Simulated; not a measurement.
# Mo4O4F6, a composed functional: a self-consistent calculation at fixed positions

Program: an electronic-structure code (development build), plane waves with its own PAW datasets. The cell is a crystal's, with a point defect. It was generated, and needn't be a real material.

## Input

Lengths are in Å, energies in eV and positions fractional. Keys for the starting density, mixing and convergence are left out.

```yaml
crystal:
  lattice:
    - [4.97721, 0.071564, -0.025934]
    - [0.047059, 5.590177, -0.022022]
    - [-2.317695, -2.231422, 6.122178]
  atoms:
    - { symbol: Mo, position: [0.580968, 0.684938, 0.671264] }
    - { symbol: Mo, position: [0.374525, 0.297547, 0.300317] }
    - { symbol: Mo, position: [0.946563, 0.805985, 0.308247] }
    - { symbol: Mo, position: [0.02249, 0.198242, 0.676892] }
    - { symbol: O, position: [0.919392, 0.712231, 0.934174] }
    - { symbol: F, position: [0.091203, 0.222509, 0.024558] }
    - { symbol: F, position: [0.431843, 0.026838, 0.770022] }
    - { symbol: F, position: [0.560098, 0.962192, 0.233998] }
    - { symbol: F, position: [0.325481, 0.5001, 0.776593] }
    - { symbol: F, position: [0.655441, 0.454589, 0.18831] }
    - { symbol: O, position: [0.729995, 0.361785, 0.552422] }
    - { symbol: F, position: [0.216681, 0.624608, 0.406705] }
    - { symbol: O, position: [0.851397, 0.86163, 0.602826] }
    - { symbol: O, position: [0.126427, 0.123493, 0.408788] }
kpoints:
  mp_grid: { grid: [4, 4, 3], shift: [0.0, 0.5, 0.0] }
magnetization:
  spin_polarized: false
scf:
  occupations: { method: gaussian, width: 0.0556 }
  lower_state_search: "off"
hamiltonian:
  pseudopotentials: { kind: paw }
  xc: { exchange: r2scan, correlation: pbesol }
basis:
  ecutwfc: 500
```

## Result

- Free energy: -27046.0423 eV per cell, -1931.8602 eV per atom (its zero depends on the PAW datasets)
- Energy extrapolated to zero smearing: -27046.0395 eV per cell
- Valence electrons: 122
- k-points at the start of the run: 24
- Spin: not polarised

Electrons near each atom are the smooth valence density's integral over a sphere (radii in Å: Mo 1.40, O 0.95, F 0.96). The spheres may overlap, only waves up to 11 Å⁻¹ are summed, and the values aren't ionic charges.

| Atom | Electrons |
|---|---|
| Mo 1 | 13.17 |
| Mo 2 | 13.29 |
| Mo 3 | 13.49 |
| Mo 4 | 13.22 |
| O 5 | 5.60 |
| F 6 | 6.82 |
| F 7 | 6.78 |
| F 8 | 6.80 |
| F 9 | 6.78 |
| F 10 | 6.75 |
| O 11 | 5.96 |
| F 12 | 7.03 |
| O 13 | 5.83 |
| O 14 | 5.91 |

Long-wave Fourier components of the smooth valence density, as its integral over the cell times exp(-iG·r), in electrons:

| h k l | d, Å | Re | Im |
|---|---|---|---|
| 0 0 1 | 6.101 | -21.6 | -1.08 |
| 0 1 0 | 5.252 | -1.13 | -2.21 |
| 0 1 -1 | 4.893 | 2.01 | -1.41 |
| 1 0 0 | 4.649 | 3.09 | -2.03 |
| 1 0 -1 | 4.566 | 1.68 | -0.56 |
| 1 1 -1 | 3.747 | -30.6 | -2.50 |
| 1 -1 0 | 3.672 | 26.8 | 1.25 |
| 0 1 1 | 3.441 | -3.39 | -3.00 |
| 1 1 0 | 3.317 | -6.46 | 0.41 |
| 1 -1 -1 | 3.207 | 13.7 | -2.80 |
| 1 0 1 | 3.190 | -2.50 | -0.80 |
| 0 1 -2 | 3.147 | 2.45 | -2.41 |
| 1 0 -2 | 3.110 | 0.49 | -2.97 |
| 1 -1 1 | 3.088 | -22.5 | -2.89 |

This state isn't known to be the ground state.
